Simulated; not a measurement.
# V2Co4O8, PBE +U: a self-consistent calculation at fixed positions

Program: an electronic-structure code (development build), plane waves with its own PAW datasets. The cell is a known structure type with other elements put in, at an estimated volume. It was generated, and needn't be a real material.

## Input

Lengths are in Å, energies in eV and positions fractional. Keys for the starting density, mixing and convergence are left out.

```yaml
crystal:
  lattice:
    - [-2.97964284, 2.97964284, 3.84611519]
    - [2.97964284, -2.97964284, 3.84611519]
    - [2.97964284, 2.97964284, -3.84611519]
  atoms:
    - { symbol: V, position: [0.125, 0.875, 0.25], spin: 2.0 }
    - { symbol: V, position: [0.875, 0.125, 0.75], spin: 2.0 }
    - { symbol: Co, position: [0.0, 0.5, 0.5], spin: 3.0 }
    - { symbol: Co, position: [0.5, 0.5, 0.5], spin: 3.0 }
    - { symbol: Co, position: [0.5, 0.5, 0.0], spin: 3.0 }
    - { symbol: Co, position: [0.5, 0.0, 0.0], spin: 3.0 }
    - { symbol: O, position: [0.7152, 0.248, 0.4672] }
    - { symbol: O, position: [0.248, 0.2808, 0.5328] }
    - { symbol: O, position: [0.2808, 0.248, 0.0328] }
    - { symbol: O, position: [0.248, 0.7152, 0.9672] }
    - { symbol: O, position: [0.2848, 0.752, 0.5328] }
    - { symbol: O, position: [0.752, 0.2848, 0.0328] }
    - { symbol: O, position: [0.7192, 0.752, 0.9672] }
    - { symbol: O, position: [0.752, 0.7192, 0.4672] }
kpoints:
  mp_grid: { grid: [4, 4, 4], shift: [0.0, 0.0, 0.0] }
magnetization:
  spin_polarized: true
scf:
  occupations: { method: fermi_dirac }
hamiltonian:
  pseudopotentials: { kind: paw }
  xc: pbe
  hubbard:
    projectors: all-electron-ortho-atomic
    sites:
      - { species: Co, l: d, u: 6.79, j: 0.68 }
      - { species: V, l: d, u: 6.53, j: 0.72 }
basis:
  ecutwfc: 420
```

## Result

- Free energy: -30851.8502 eV per cell, -2203.7036 eV per atom (its zero depends on the PAW datasets)
- Energy extrapolated to zero smearing: -30851.7731 eV per cell
- Valence electrons: 142
- k-points at the start of the run: 36 (the crystal's symmetry wasn't imposed)
- Spin: collinear
- Total spin moment of the cell: about 14.0 μB

Electrons near each atom are the smooth valence density's integral over a sphere (radii in Å: V 1.40, Co 1.39, O 0.95). The spheres may overlap, only waves up to 11 Å⁻¹ are summed, and the values aren't ionic charges. The spin moments are the program's own, from other spheres that don't overlap.

| Atom | Electrons | Spin moment, μB |
|---|---|---|
| V 1 | 12.65 | 1.53 |
| V 2 | 12.65 | 1.53 |
| Co 3 | 17.32 | 2.38 |
| Co 4 | 17.32 | 2.38 |
| Co 5 | 17.32 | 2.38 |
| Co 6 | 17.32 | 2.38 |
| O 7 | 5.80 | -0.06 |
| O 8 | 5.80 | -0.06 |
| O 9 | 5.80 | -0.06 |
| O 10 | 5.80 | -0.06 |
| O 11 | 5.80 | -0.06 |
| O 12 | 5.80 | -0.06 |
| O 13 | 5.80 | -0.06 |
| O 14 | 5.80 | -0.06 |

Long-wave Fourier components of the smooth valence density, as its integral over the cell times exp(-iG·r), in electrons:

| h k l | d, Å | Re | Im |
|---|---|---|---|
| 1 0 0 | 4.711 | -18.8 | 0.00 |
| 0 1 0 | 4.711 | -18.8 | 0.00 |
| 0 1 -1 | 4.711 | 18.8 | 0.00 |
| 1 0 -1 | 4.711 | -18.8 | 0.00 |
| 1 -1 1 | 2.980 | -17.9 | 0.00 |
| 1 -1 -1 | 2.980 | 17.9 | 0.00 |
| 0 2 -1 | 2.841 | -15.6 | 0.00 |
| 1 1 0 | 2.841 | 15.6 | 0.00 |
| 1 1 -2 | 2.841 | -15.6 | 0.00 |
| 2 0 -1 | 2.841 | 15.6 | 0.00 |
| 1 0 1 | 2.518 | -29.4 | 0.00 |
| 0 1 1 | 2.518 | 29.5 | 0.00 |
| 0 1 -2 | 2.518 | -29.4 | 0.00 |
| 1 0 -2 | 2.518 | -29.5 | 0.00 |

This state isn't known to be the ground state.
